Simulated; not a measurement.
# La2Co2O3Pb2, PBE: a self-consistent calculation at fixed positions

Program: an electronic-structure code (development build), plane waves with its own PAW datasets. The cell is a known structure type with other elements put in, then strained and with its atoms displaced. It was generated, and needn't be a real material.

## Input

Lengths are in Å, energies in eV and positions fractional. Keys for the starting density, mixing and convergence are left out.

```yaml
crystal:
  lattice:
    - [0.030671, 4.004394, -0.008894]
    - [4.014994, 0.030671, -0.034507]
    - [2.100946, 2.037667, -9.122895]
  atoms:
    - { symbol: La, position: [0.669249, 0.732497, 0.619054] }
    - { symbol: La, position: [0.30325, 0.31054, 0.369618] }
    - { symbol: Co, position: [0.045933, 0.476176, 0.995436] }
    - { symbol: Co, position: [0.514881, 0.040136, 0.011806] }
    - { symbol: O, position: [0.255135, 0.740936, 0.486226] }
    - { symbol: O, position: [0.756517, 0.238249, 0.504575] }
    - { symbol: O, position: [0.50356, 0.498032, 0.004345] }
    - { symbol: Pb, position: [0.119063, 0.102686, 0.803945] }
    - { symbol: Pb, position: [0.909748, 0.907196, 0.205041] }
kpoints:
  mp_grid: { grid: [5, 5, 2], shift: [0.5, 0.0, 0.5] }
magnetization:
  spin_polarized: true
  magnetic_field: 9.64
scf:
  occupations: { method: cold, width: 0.0331 }
hamiltonian:
  pseudopotentials: { kind: paw }
  xc: pbe
basis:
  ecutwfc: 420
```

## Result

- Free energy: -48271.1829 eV per cell, -5363.4648 eV per atom (its zero depends on the PAW datasets)
- Energy extrapolated to zero smearing: -48271.1829 eV per cell
- Valence electrons: 102
- k-points at the start of the run: 25
- Spin: collinear
- Total spin moment of the cell: about 2.1 μB

Electrons near each atom are the smooth valence density's integral over a sphere (radii in Å: La 1.40, Co 1.39, O 0.95, Pb 1.40). The spheres may overlap, only waves up to 11 Å⁻¹ are summed, and the values aren't ionic charges. The spin moments are the program's own, from other spheres that don't overlap.

| Atom | Electrons | Spin moment, μB |
|---|---|---|
| La 1 | 8.56 | 0.00 |
| La 2 | 8.50 | 0.00 |
| Co 3 | 16.94 | 0.98 |
| Co 4 | 16.99 | 0.91 |
| O 5 | 5.77 | -0.01 |
| O 6 | 5.80 | 0.00 |
| O 7 | 5.65 | 0.10 |
| Pb 8 | 12.26 | -0.01 |
| Pb 9 | 12.31 | -0.01 |

Long-wave Fourier components of the smooth valence density, as its integral over the cell times exp(-iG·r), in electrons:

| h k l | d, Å | Re | Im |
|---|---|---|---|
| 0 0 1 | 9.100 | 21.1 | -1.95 |
| 0 0 2 | 4.550 | 28.3 | -0.04 |
| 0 1 1 | 3.934 | 4.10 | -7.23 |
| 1 0 1 | 3.914 | 5.44 | -3.37 |
| 1 0 0 | 3.907 | 4.64 | -4.36 |
| 0 1 0 | 3.906 | 7.45 | -5.76 |
| 0 1 2 | 3.374 | -2.55 | -8.01 |
| 1 0 2 | 3.348 | 0.48 | 2.64 |
| 1 0 -1 | 3.335 | -1.49 | -3.11 |
| 0 1 -1 | 3.322 | -2.31 | -5.55 |
| 0 0 3 | 3.033 | 13.9 | -1.17 |
| 1 1 1 | 2.857 | -6.57 | 3.47 |
| 1 -1 0 | 2.813 | -6.68 | 4.74 |
| 1 1 2 | 2.737 | -10.1 | 6.29 |

This state isn't known to be the ground state.
